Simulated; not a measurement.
# Si2Pt2La, HSE06: a self-consistent calculation at fixed positions

Program: an electronic-structure code (development build), plane waves with its own PAW datasets. The cell matches entry 1538217 of the Crystallography Open Database, at 1.023 times its volume per atom.

## Input

Lengths are in Å, energies in eV and positions fractional. Keys for the starting density, mixing and convergence are left out.

```yaml
crystal:
  lattice:
    - [0.0, 4.320207, 0.0]
    - [4.320207, 0.0, 0.0]
    - [2.160104, 2.160104, -4.952049]
  atoms:
    - { symbol: Si, position: [0.375, 0.375, 0.25] }
    - { symbol: Si, position: [0.625, 0.625, 0.75] }
    - { symbol: Pt, position: [0.75, 0.25, 0.5] }
    - { symbol: Pt, position: [0.25, 0.75, 0.5] }
    - { symbol: La, position: [0.0, 0.0, 0.0] }
kpoints:
  mp_grid: { grid: [3, 3, 2], shift: [0, 0, 0] }
magnetization:
  spin_polarized: false
scf:
  occupations: { method: gaussian, width: 0.168 }
hamiltonian:
  pseudopotentials: { kind: paw }
  xc: hse06
basis:
  ecutwfc: 420
```

## Result

The hybrid ran on the mesh above. Its free energy and density were then corrected to a 5×5×4 mesh, by adding the change that a PBE run showed between the two meshes.

- Free energy: -32583.1449 eV per cell, -6516.6290 eV per atom (its zero depends on the PAW datasets)
- Valence electrons: 55
- k-points at the start of the run: 8
- Spin: not polarised

Electrons near each atom are the smooth valence density's integral over a sphere (radii in Å: Si 1.40, Pt 1.40, La 1.40). The spheres may overlap, only waves up to 11 Å⁻¹ are summed, and the values aren't ionic charges.

| Atom | Electrons |
|---|---|
| Si 1 | 3.64 |
| Si 2 | 3.64 |
| Pt 3 | 17.20 |
| Pt 4 | 17.20 |
| La 5 | 8.16 |

Long-wave Fourier components of the smooth valence density, as its integral over the cell times exp(-iG·r), in electrons:

| h k l | d, Å | Re | Im |
|---|---|---|---|
| 0 0 1 | 4.952 | -22.3 | 0.00 |
| 0 1 0 | 3.960 | 3.14 | 0.00 |
| 1 0 0 | 3.960 | 3.14 | 0.00 |
| 0 1 1 | 3.960 | 3.14 | 0.00 |
| 1 0 1 | 3.960 | 3.14 | 0.00 |
| 1 1 1 | 3.055 | -15.9 | 0.00 |
| 1 -1 0 | 3.055 | -16.0 | 0.00 |
| 0 1 -1 | 2.623 | 3.91 | 0.00 |
| 1 0 -1 | 2.623 | 3.91 | 0.00 |
| 0 1 2 | 2.623 | 3.90 | 0.00 |
| 1 0 2 | 2.623 | 3.90 | 0.00 |
| 1 1 0 | 2.600 | 21.7 | 0.00 |
| 1 -1 1 | 2.600 | 21.7 | 0.00 |
| 1 -1 -1 | 2.600 | 21.7 | 0.00 |

This state isn't known to be the ground state.
